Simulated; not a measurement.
# Te4Au2Cl2, a composed functional: a self-consistent calculation at fixed positions

Program: an electronic-structure code (development build), plane waves with its own PAW datasets. The cell is strained, with displaced atoms. It was generated, and needn't be a real material.

## Input

Lengths are in Å, energies in eV and positions fractional. Keys for the starting density, mixing and convergence are left out.

```yaml
crystal:
  lattice:
    - [3.888815, 0.004032, 0.033194]
    - [1.938456, -5.79831, 0.029675]
    - [-0.072441, 0.019336, -8.657757]
  atoms:
    - { symbol: Te, position: [0.688323, 0.759675, 0.943596] }
    - { symbol: Te, position: [0.410902, 0.209287, 0.445231] }
    - { symbol: Te, position: [0.391003, 0.199155, 0.053543] }
    - { symbol: Te, position: [0.539654, 0.800875, 0.574712] }
    - { symbol: Au, position: [0.050363, 0.819386, 0.737668] }
    - { symbol: Au, position: [0.893607, 0.185953, 0.242128] }
    - { symbol: Cl, position: [0.829111, 0.347867, 0.800045] }
    - { symbol: Cl, position: [0.214876, 0.651588, 0.276298] }
kpoints:
  mp_grid: { grid: [3, 2, 1], shift: [0, 0, 0] }
magnetization:
  spin_polarized: false
scf:
  occupations: { method: fermi_dirac }
hamiltonian:
  pseudopotentials: { kind: paw }
  xc:
    exchange: pbe
    correlation: pbe
    exx: { coeff: 0.221, omega: 0.171 }
basis:
  ecutwfc: 420
```

## Result

The hybrid ran on the mesh above. Its free energy and density were then corrected to a 5×3×2 mesh, by adding the change that a PBE run showed between the two meshes.

- Free energy: -56398.7235 eV per cell, -7049.8404 eV per atom (its zero depends on the PAW datasets)
- Valence electrons: 116
- k-points at the start of the run: 4
- Spin: not polarised

Electrons near each atom are the smooth valence density's integral over a sphere (radii in Å: Te 1.40, Au 1.40, Cl 1.28). The spheres may overlap, only waves up to 11 Å⁻¹ are summed, and the values aren't ionic charges.

| Atom | Electrons |
|---|---|
| Te 1 | 14.21 |
| Te 2 | 14.18 |
| Te 3 | 14.21 |
| Te 4 | 14.42 |
| Au 5 | 18.36 |
| Au 6 | 18.12 |
| Cl 7 | 6.24 |
| Cl 8 | 6.19 |

Long-wave Fourier components of the smooth valence density, as its integral over the cell times exp(-iG·r), in electrons:

| h k l | d, Å | Re | Im |
|---|---|---|---|
| 0 0 1 | 8.657 | 1.15 | 1.63 |
| 0 1 0 | 5.800 | 19.2 | 0.18 |
| 0 1 -1 | 4.829 | 34.7 | -2.86 |
| 0 1 1 | 4.809 | -40.1 | -2.32 |
| 0 0 2 | 4.328 | -3.66 | -0.86 |
| 1 0 0 | 3.689 | -5.63 | 3.85 |
| 1 1 0 | 3.684 | -7.09 | 3.40 |
| 0 1 -2 | 3.477 | -2.24 | 4.16 |
| 0 1 2 | 3.462 | 3.69 | -8.16 |
| 1 0 -1 | 3.412 | 9.75 | 5.35 |
| 1 1 -1 | 3.412 | -5.50 | 4.57 |
| 1 0 1 | 3.376 | 2.09 | 10.8 |
| 1 1 1 | 3.369 | -5.06 | -3.43 |
| 0 2 0 | 2.900 | -48.9 | -2.82 |

This state isn't known to be the ground state.
